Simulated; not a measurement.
# Bi4SO5, PBE: a self-consistent calculation at fixed positions

Program: an electronic-structure code (development build), plane waves with its own PAW datasets. The cell is a crystal's, with a point defect. It was generated, and needn't be a real material.

## Input

Lengths are in Å, energies in eV and positions fractional. Keys for the starting density, mixing and convergence are left out.

```yaml
crystal:
  lattice:
    - [5.743031, -0.028806, -0.031575]
    - [-0.028806, 5.699677, -0.013402]
    - [-0.031575, -0.013402, 5.728945]
  atoms:
    - { symbol: Bi, position: [0.747722, 0.771903, 0.730951] }
    - { symbol: Bi, position: [0.769016, 0.29195, 0.238759] }
    - { symbol: Bi, position: [0.243393, 0.251997, 0.71894] }
    - { symbol: Bi, position: [0.221039, 0.757706, 0.247893] }
    - { symbol: S, position: [0.029501, 0.471317, 0.504796] }
    - { symbol: O, position: [0.057962, 0.489568, 0.026276] }
    - { symbol: O, position: [0.552941, 0.991588, 0.502614] }
    - { symbol: O, position: [0.988561, 0.993108, 0.506648] }
    - { symbol: O, position: [0.497173, 0.008048, 0.004126] }
    - { symbol: O, position: [0.496537, 0.541509, 0.006842] }
kpoints:
  mp_grid: { grid: [3, 3, 3], shift: [0.5, 0.5, 0.5] }
magnetization:
  spin_polarized: false
scf:
  occupations: { method: fermi_dirac }
  lower_state_search: "off"
hamiltonian:
  pseudopotentials: { kind: paw }
  xc: pbe
basis:
  ecutwfc: 420
```

## Result

- Free energy: -53315.1808 eV per cell, -5331.5181 eV per atom (its zero depends on the PAW datasets)
- Energy extrapolated to zero smearing: -53315.1056 eV per cell
- Valence electrons: 96
- k-points at the start of the run: 14
- Spin: not polarised

Electrons near each atom are the smooth valence density's integral over a sphere (radii in Å: Bi 1.40, S 1.32, O 0.95). The spheres may overlap, only waves up to 11 Å⁻¹ are summed, and the values aren't ionic charges.

| Atom | Electrons |
|---|---|
| Bi 1 | 12.70 |
| Bi 2 | 12.70 |
| Bi 3 | 12.87 |
| Bi 4 | 12.71 |
| S 5 | 6.01 |
| O 6 | 5.60 |
| O 7 | 5.55 |
| O 8 | 5.59 |
| O 9 | 5.46 |
| O 10 | 5.48 |

Long-wave Fourier components of the smooth valence density, as its integral over the cell times exp(-iG·r), in electrons:

| h k l | d, Å | Re | Im |
|---|---|---|---|
| 1 0 0 | 5.742 | 2.85 | -0.77 |
| 0 0 1 | 5.729 | -1.93 | -1.13 |
| 0 1 0 | 5.699 | 0.09 | 0.76 |
| 1 0 -1 | 4.078 | -9.48 | 0.89 |
| 1 -1 0 | 4.066 | -8.09 | 5.01 |
| 0 1 -1 | 4.050 | -12.3 | -3.30 |
| 1 0 1 | 4.034 | -10.2 | -4.94 |
| 0 1 1 | 4.031 | -11.7 | 5.58 |
| 1 1 0 | 4.025 | -9.76 | 1.06 |
| 1 -1 -1 | 3.323 | -0.69 | -35.1 |
| 1 1 -1 | 3.311 | 4.38 | 31.1 |
| 1 -1 1 | 3.309 | -9.72 | 34.0 |
| 1 1 1 | 3.276 | -1.16 | -34.3 |
| 2 0 0 | 2.871 | -7.14 | -7.30 |

This state isn't known to be the ground state.
